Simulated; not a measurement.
# Ge2Ba2Mg2, r2SCAN with spin-orbit coupling: a self-consistent calculation at fixed positions

Program: an electronic-structure code (development build), plane waves with its own PAW datasets. The cell is a known structure type with other elements put in, at an estimated volume. It was generated, and needn't be a real material.

## Input

Lengths are in Å, energies in eV and positions fractional. Keys for the starting density, mixing and convergence are left out.

```yaml
crystal:
  lattice:
    - [4.447879, 0.0, 0.0]
    - [-2.22394, 3.851981, 0.0]
    - [0.0, 0.0, 9.635242]
  atoms:
    - { symbol: Ge, position: [0.3333, 0.6667, 0.25] }
    - { symbol: Ge, position: [0.6666, 0.3333, 0.75] }
    - { symbol: Ba, position: [0.0, 0.0, 0.0] }
    - { symbol: Ba, position: [0.0, 0.0, 0.5] }
    - { symbol: Mg, position: [0.3333, 0.6667, 0.75] }
    - { symbol: Mg, position: [0.6666, 0.3333, 0.25] }
kpoints:
  mp_grid: { grid: [5, 5, 2], shift: [0.0, 0.0, 0.5] }
magnetization:
  noncollinear: true
  spin_orbit: true
scf:
  occupations: { method: fermi_dirac }
hamiltonian:
  pseudopotentials: { kind: paw_fr }
  xc: r2scan
basis:
  ecutwfc: 500
```

## Result

- Free energy: -24357.9240 eV per cell, -4059.6540 eV per atom (its zero depends on the PAW datasets)
- Energy extrapolated to zero smearing: -24357.9037 eV per cell
- Valence electrons: 68
- k-points at the start of the run: 9
- Spin: spinor wavefunctions, with every site's spin moment under 0.01 μB

Electrons near each atom are the smooth valence density's integral over a sphere (radii in Å: Ge 1.40, Ba 1.40, Mg 1.40). The spheres may overlap, only waves up to 11 Å⁻¹ are summed, and the values aren't ionic charges.

| Atom | Electrons |
|---|---|
| Ge 1 | 13.13 |
| Ge 2 | 13.13 |
| Ba 3 | 7.38 |
| Ba 4 | 7.38 |
| Mg 5 | 9.16 |
| Mg 6 | 9.16 |

Long-wave Fourier components of the smooth valence density, as the integral over the cell of the density times exp(-iG·r), in electrons:

| h k l | d, Å | Re | Im |
|---|---|---|---|
| 0 0 2 | 4.818 | -28.7 | 0.00 |
| 0 1 0 | 3.852 | -9.00 | 0.00 |
| 1 0 0 | 3.852 | -9.02 | -0.01 |
| 1 -1 0 | 3.852 | -9.02 | -0.01 |
| 0 1 1 | 3.577 | 5.53 | 0.00 |
| 0 1 -1 | 3.577 | -5.53 | 0.00 |
| 1 0 1 | 3.577 | -5.52 | 0.00 |
| 1 0 -1 | 3.577 | 5.52 | 0.00 |
| 1 -1 1 | 3.577 | 5.52 | 0.00 |
| 1 -1 -1 | 3.577 | -5.52 | 0.00 |
| 0 1 2 | 3.009 | 23.7 | 0.00 |
| 0 1 -2 | 3.009 | 23.7 | 0.00 |
| 1 0 2 | 3.009 | 23.8 | 0.01 |
| 1 0 -2 | 3.009 | 23.8 | 0.01 |

This state isn't known to be the ground state.
